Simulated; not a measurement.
# MnSbBa2O6, PBE: a self-consistent calculation at fixed positions

Program: an electronic-structure code (development build), plane waves with its own PAW datasets. The cell is a known structure type with other elements put in, at an estimated volume. It was generated, and needn't be a real material.

## Input

Lengths are in Å, energies in eV and positions fractional. Keys for the starting density, mixing and convergence are left out.

```yaml
crystal:
  lattice:
    - [0.0, 3.98946674, 3.98946674]
    - [3.98946674, 0.0, 3.98946674]
    - [3.98946674, 3.98946674, 0.0]
  atoms:
    - { symbol: Mn, position: [0.0, 0.0, 0.0], spin: 4.0 }
    - { symbol: Sb, position: [0.5, 0.5, 0.5] }
    - { symbol: Ba, position: [0.25, 0.25, 0.25] }
    - { symbol: Ba, position: [0.75, 0.75, 0.75] }
    - { symbol: O, position: [0.748153466, 0.251846534, 0.251846534] }
    - { symbol: O, position: [0.251846534, 0.748153466, 0.748153466] }
    - { symbol: O, position: [0.251846534, 0.748153466, 0.251846534] }
    - { symbol: O, position: [0.748153466, 0.251846534, 0.748153466] }
    - { symbol: O, position: [0.251846534, 0.251846534, 0.748153466] }
    - { symbol: O, position: [0.748153466, 0.748153466, 0.251846534] }
kpoints:
  mp_grid: { grid: [4, 4, 4], shift: [0.0, 0.0, 0.0] }
magnetization:
  spin_polarized: true
scf:
  occupations: { method: fermi_dirac }
hamiltonian:
  pseudopotentials: { kind: paw }
  xc: pbe
basis:
  ecutwfc: 420
```

## Result

- Free energy: -25693.0763 eV per cell, -2569.3076 eV per atom (its zero depends on the PAW datasets)
- Energy extrapolated to zero smearing: -25693.0550 eV per cell
- Valence electrons: 86
- k-points at the start of the run: 8
- Spin: collinear
- Total spin moment of the cell: about 4.0 μB

Electrons near each atom are the smooth valence density's integral over a sphere (radii in Å: Mn 1.40, Sb 1.40, Ba 1.40, O 0.95). The spheres may overlap, only waves up to 11 Å⁻¹ are summed, and the values aren't ionic charges. The spin moments are the program's own, from other spheres that don't overlap.

| Atom | Electrons | Spin moment, μB |
|---|---|---|
| Mn 1 | 14.86 | 3.21 |
| Sb 2 | 14.06 | 0.03 |
| Ba 3 | 7.46 | 0.00 |
| Ba 4 | 7.46 | 0.00 |
| O 5 | 5.75 | 0.04 |
| O 6 | 5.75 | 0.04 |
| O 7 | 5.75 | 0.04 |
| O 8 | 5.75 | 0.04 |
| O 9 | 5.75 | 0.04 |
| O 10 | 5.75 | 0.04 |

Long-wave Fourier components of the smooth valence density, as the integral over the cell of the density times exp(-iG·r), in electrons:

| h k l | d, Å | Re | Im |
|---|---|---|---|
| 0 0 1 | 4.607 | 0.65 | 0.00 |
| 0 1 0 | 4.607 | 0.65 | 0.00 |
| 1 0 0 | 4.607 | 0.65 | 0.00 |
| 1 1 1 | 4.607 | 0.65 | 0.00 |
| 0 1 1 | 3.990 | 22.1 | 0.00 |
| 1 0 1 | 3.990 | 22.1 | 0.00 |
| 1 1 0 | 3.990 | 22.1 | 0.00 |
| 0 1 -1 | 2.821 | 15.5 | 0.00 |
| 1 0 -1 | 2.821 | 15.5 | 0.00 |
| 1 1 2 | 2.821 | 15.5 | 0.00 |
| 1 2 1 | 2.821 | 15.5 | 0.00 |
| 1 -1 0 | 2.821 | 15.5 | 0.00 |
| 2 1 1 | 2.821 | 15.5 | 0.00 |
| 0 1 2 | 2.406 | 1.69 | 0.00 |

This state isn't known to be the ground state.
